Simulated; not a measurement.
# SrN2C, a composed functional: a self-consistent calculation at fixed positions

Program: an electronic-structure code (development build), plane waves with its own PAW datasets. The cell is a slab in vacuum. It was generated, and needn't be a real material.

## Input

Lengths are in Å, energies in eV and positions fractional. Keys for the starting density, mixing and convergence are left out.

```yaml
crystal:
  lattice:
    - [3.835022, 0.0, 0.0]
    - [1.963031, 5.114137, 0.0]
    - [0.0, 0.0, 19.96515068]
  atoms:
    - { symbol: Sr, position: [0.294426, 0.438331, 0.49338711] }
    - { symbol: "N", position: [0.904214, 0.240432, 0.42574184] }
    - { symbol: "N", position: [0.682523, 0.642456, 0.56080928] }
    - { symbol: C, position: [0.573831, 0.87147, 0.57425816] }
kpoints:
  mp_grid: { grid: [5, 4, 1], shift: [0.5, 0.0, 0.0] }
magnetization:
  spin_polarized: false
scf:
  occupations: { method: fermi_dirac }
  lower_state_search: "off"
hamiltonian:
  pseudopotentials: { kind: paw }
  xc: { exchange: rpbe, correlation: lyp }
efield:
  axis: 3
  dipole_correction: true
basis:
  ecutwfc: 420
```

## Result

- Free energy: -4572.0918 eV per cell, -1143.0229 eV per atom (its zero depends on the PAW datasets)
- Energy extrapolated to zero smearing: -4571.9400 eV per cell
- Valence electrons: 24
- k-points at the start of the run: 11
- Spin: not polarised

Electrons near each atom are the smooth valence density's integral over a sphere (radii in Å: Sr 1.40, N 1.02, C 1.06). The spheres may overlap, only waves up to 11 Å⁻¹ are summed, and the values aren't ionic charges.

| Atom | Electrons |
|---|---|
| Sr 1 | 8.02 |
| N 2 | 4.31 |
| N 3 | 5.30 |
| C 4 | 4.32 |

Long-wave Fourier components of the smooth valence density, as the integral over the cell of the density times exp(-iG·r), in electrons:

| h k l | d, Å | Re | Im |
|---|---|---|---|
| 0 0 1 | 19.965 | -22.3 | 1.00 |
| 0 0 2 | 9.983 | 17.5 | -1.78 |
| 0 0 3 | 6.655 | -11.2 | 2.19 |
| 0 1 0 | 5.114 | -6.75 | -1.46 |
| 0 0 4 | 4.991 | 4.84 | -2.17 |
| 0 1 1 | 4.954 | 2.29 | 1.57 |
| 0 1 -1 | 4.954 | 11.2 | 1.30 |
| 0 1 2 | 4.552 | 1.13 | -1.56 |
| 0 1 -2 | 4.552 | -14.4 | -1.19 |
| 0 1 3 | 4.055 | -2.90 | 1.46 |
| 0 1 -3 | 4.055 | 15.7 | 1.19 |
| 0 0 5 | 3.993 | 0.16 | 1.78 |
| 1 1 0 | 3.601 | -2.60 | -1.86 |
| 1 0 0 | 3.580 | -2.43 | 1.58 |

This state isn't known to be the ground state.
